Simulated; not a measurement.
# Bi6Lu6Ir4, r2SCAN: a self-consistent calculation at fixed positions

Program: an electronic-structure code (development build), plane waves with its own PAW datasets. The cell is a known structure type with other elements put in, at an estimated volume. It was generated, and needn't be a real material.

## Input

Lengths are in Å, energies in eV and positions fractional. Keys for the starting density, mixing and convergence are left out.

```yaml
crystal:
  lattice:
    - [4.638969, 0.0, 0.0]
    - [2.319484, -5.54229, 0.0]
    - [0.0, 0.0, -15.2156]
  atoms:
    - { symbol: Bi, position: [0.848, 0.304, 0.75] }
    - { symbol: Bi, position: [0.152, 0.696, 0.25] }
    - { symbol: Lu, position: [0.41515, 0.1697, 0.88946] }
    - { symbol: Lu, position: [0.58485, 0.8303, 0.38946] }
    - { symbol: Lu, position: [0.58485, 0.8303, 0.11054] }
    - { symbol: Lu, position: [0.41515, 0.1697, 0.61054] }
    - { symbol: Ir, position: [0.70089, 0.59822, 0.898] }
    - { symbol: Ir, position: [0.29911, 0.40178, 0.398] }
    - { symbol: Ir, position: [0.29911, 0.40178, 0.102] }
    - { symbol: Ir, position: [0.70089, 0.59822, 0.602] }
    - { symbol: Bi, position: [0.122, 0.756, 0.96474] }
    - { symbol: Bi, position: [0.878, 0.244, 0.46474] }
    - { symbol: Bi, position: [0.878, 0.244, 0.03526] }
    - { symbol: Bi, position: [0.122, 0.756, 0.53526] }
    - { symbol: Lu, position: [0.14125, 0.7175, 0.75] }
    - { symbol: Lu, position: [0.85875, 0.2825, 0.25] }
kpoints:
  mp_grid: { grid: [4, 3, 2], shift: [0.0, 0.5, 0.0] }
magnetization:
  spin_polarized: false
scf:
  occupations: { method: fermi_dirac }
  lower_state_search: "off"
hamiltonian:
  pseudopotentials: { kind: paw }
  xc: r2scan
basis:
  ecutwfc: 500
```

## Result

- Free energy: -210730.8564 eV per cell, -13170.6785 eV per atom (its zero depends on the PAW datasets)
- Energy extrapolated to zero smearing: -210730.7267 eV per cell
- Valence electrons: 308
- k-points at the start of the run: 14
- Spin: not polarised

Electrons near each atom are the smooth valence density's integral over a sphere (radii in Å: Bi 1.40, Lu 1.40, Ir 1.40). The spheres may overlap, only waves up to 11 Å⁻¹ are summed, and the values aren't ionic charges.

| Atom | Electrons |
|---|---|
| Bi 1 | 13.06 |
| Bi 2 | 13.06 |
| Lu 3 | 22.75 |
| Lu 4 | 22.75 |
| Lu 5 | 22.75 |
| Lu 6 | 22.75 |
| Ir 7 | 16.02 |
| Ir 8 | 16.02 |
| Ir 9 | 16.02 |
| Ir 10 | 16.02 |
| Bi 11 | 13.09 |
| Bi 12 | 13.09 |
| Bi 13 | 13.09 |
| Bi 14 | 13.09 |
| Lu 15 | 22.71 |
| Lu 16 | 22.71 |

Long-wave Fourier components of the smooth valence density, as its integral over the cell times exp(-iG·r), in electrons:

| h k l | d, Å | Re | Im |
|---|---|---|---|
| 0 0 2 | 7.608 | 9.66 | 0.00 |
| 0 1 0 | 5.542 | -20.3 | 0.00 |
| 0 1 1 | 5.208 | -1.75 | 0.00 |
| 0 1 -1 | 5.208 | 1.75 | 0.00 |
| 0 1 2 | 4.480 | 11.9 | 0.00 |
| 0 1 -2 | 4.480 | 11.9 | 0.00 |
| 1 0 0 | 4.279 | -17.1 | 0.00 |
| 1 1 0 | 4.279 | -17.1 | 0.00 |
| 1 0 1 | 4.120 | 16.9 | 0.00 |
| 1 0 -1 | 4.120 | -16.9 | 0.00 |
| 1 1 1 | 4.120 | -16.9 | 0.00 |
| 1 1 -1 | 4.120 | 16.9 | 0.00 |
| 0 0 4 | 3.804 | -30.0 | 0.00 |
| 0 1 3 | 3.742 | 27.5 | 0.00 |

This state isn't known to be the ground state.
